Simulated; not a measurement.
# Se8La4Cu4, a composed functional: a self-consistent calculation at fixed positions

Program: an electronic-structure code (development build), plane waves with its own PAW datasets. The cell is a slab in vacuum. It was generated, and needn't be a real material.

## Input

Lengths are in Å, energies in eV and positions fractional. Keys for the starting density, mixing and convergence are left out.

```yaml
crystal:
  lattice:
    - [6.678978, 0.0, 0.0]
    - [-2.041629, -16.205512, 0.0]
    - [0.0, 0.0, 19.74373273]
  atoms:
    - { symbol: Se, position: [0.603042, 0.196145, 0.44574193] }
    - { symbol: Se, position: [0.435383, 0.517473, 0.53047359] }
    - { symbol: Se, position: [0.469192, 0.711246, 0.4466676] }
    - { symbol: Se, position: [0.601355, 0.986172, 0.52085603] }
    - { symbol: La, position: [0.348487, 0.836104, 0.51607197] }
    - { symbol: La, position: [0.706722, 0.386493, 0.48300918] }
    - { symbol: La, position: [0.74447, 0.650185, 0.53777213] }
    - { symbol: La, position: [0.317258, 0.125459, 0.56057014] }
    - { symbol: Se, position: [0.153993, 0.338809, 0.44246145] }
    - { symbol: Se, position: [0.973315, 0.807543, 0.45567032] }
    - { symbol: Se, position: [0.907794, 0.53468, 0.44979921] }
    - { symbol: Se, position: [0.071737, 0.061718, 0.43051636] }
    - { symbol: Cu, position: [0.097717, 0.298476, 0.56948364], spin: 1.0 }
    - { symbol: Cu, position: [0.977585, 0.957974, 0.49537193], spin: 1.0 }
    - { symbol: Cu, position: [0.953062, 0.168901, 0.47959686], spin: 1.0 }
    - { symbol: Cu, position: [0.118575, 0.543884, 0.55304486], spin: 1.0 }
kpoints:
  mp_grid: { grid: [3, 2, 1], shift: [0.0, 0.5, 0.0] }
magnetization:
  spin_polarized: true
scf:
  occupations: { method: fermi_dirac }
hamiltonian:
  pseudopotentials: { kind: paw }
  xc: { exchange: rpbe, correlation: vwn5 }
efield:
  axis: 3
  dipole_correction: true
  amplitude: 0.213
basis:
  ecutwfc: 420
```

## Result

- Free energy: -96074.3779 eV per cell, -6004.6486 eV per atom (its zero depends on the PAW datasets)
- Energy extrapolated to zero smearing: -96074.2134 eV per cell
- Valence electrons: 248
- k-points at the start of the run: 3
- Spin: collinear

Electrons near each atom are the smooth valence density's integral over a sphere (radii in Å: Se 1.40, La 1.40, Cu 1.40). The spheres may overlap, only waves up to 11 Å⁻¹ are summed, and the values aren't ionic charges. The spin moments are the program's own, from other spheres that don't overlap.

| Atom | Electrons | Spin moment, μB |
|---|---|---|
| Se 1 | 14.95 | 0.01 |
| Se 2 | 15.14 | 0.00 |
| Se 3 | 15.08 | 0.00 |
| Se 4 | 15.04 | 0.01 |
| La 5 | 8.32 | 0.00 |
| La 6 | 8.16 | 0.00 |
| La 7 | 8.25 | 0.00 |
| La 8 | 8.12 | 0.03 |
| Se 9 | 14.83 | 0.16 |
| Se 10 | 15.03 | 0.00 |
| Se 11 | 15.13 | 0.00 |
| Se 12 | 15.18 | 0.01 |
| Cu 13 | 18.12 | 0.11 |
| Cu 14 | 18.53 | 0.01 |
| Cu 15 | 18.43 | 0.03 |
| Cu 16 | 18.39 | 0.00 |

Long-wave Fourier components of the smooth valence density, as its integral over the cell times exp(-iG·r), in electrons:

| h k l | d, Å | Re | Im |
|---|---|---|---|
| 0 0 1 | 19.744 | -235 | -9.99 |
| 0 1 0 | 16.206 | 0.18 | -18.8 |
| 0 1 1 | 12.526 | -0.48 | 7.38 |
| 0 1 -1 | 12.526 | -1.80 | 25.1 |
| 0 0 2 | 9.872 | 198 | 18.5 |
| 0 1 2 | 8.431 | 3.33 | 6.74 |
| 0 1 -2 | 8.431 | 4.55 | -25.5 |
| 0 2 0 | 8.103 | 12.0 | -16.8 |
| 0 2 1 | 7.496 | -14.8 | 23.5 |
| 0 2 -1 | 7.496 | -11.0 | 6.92 |
| 1 0 0 | 6.627 | 48.2 | -11.8 |
| 0 0 3 | 6.581 | -146 | -24.4 |
| 1 -1 0 | 6.421 | 16.9 | 34.2 |
| 1 0 1 | 6.282 | -35.6 | 3.75 |

This state isn't known to be the ground state.
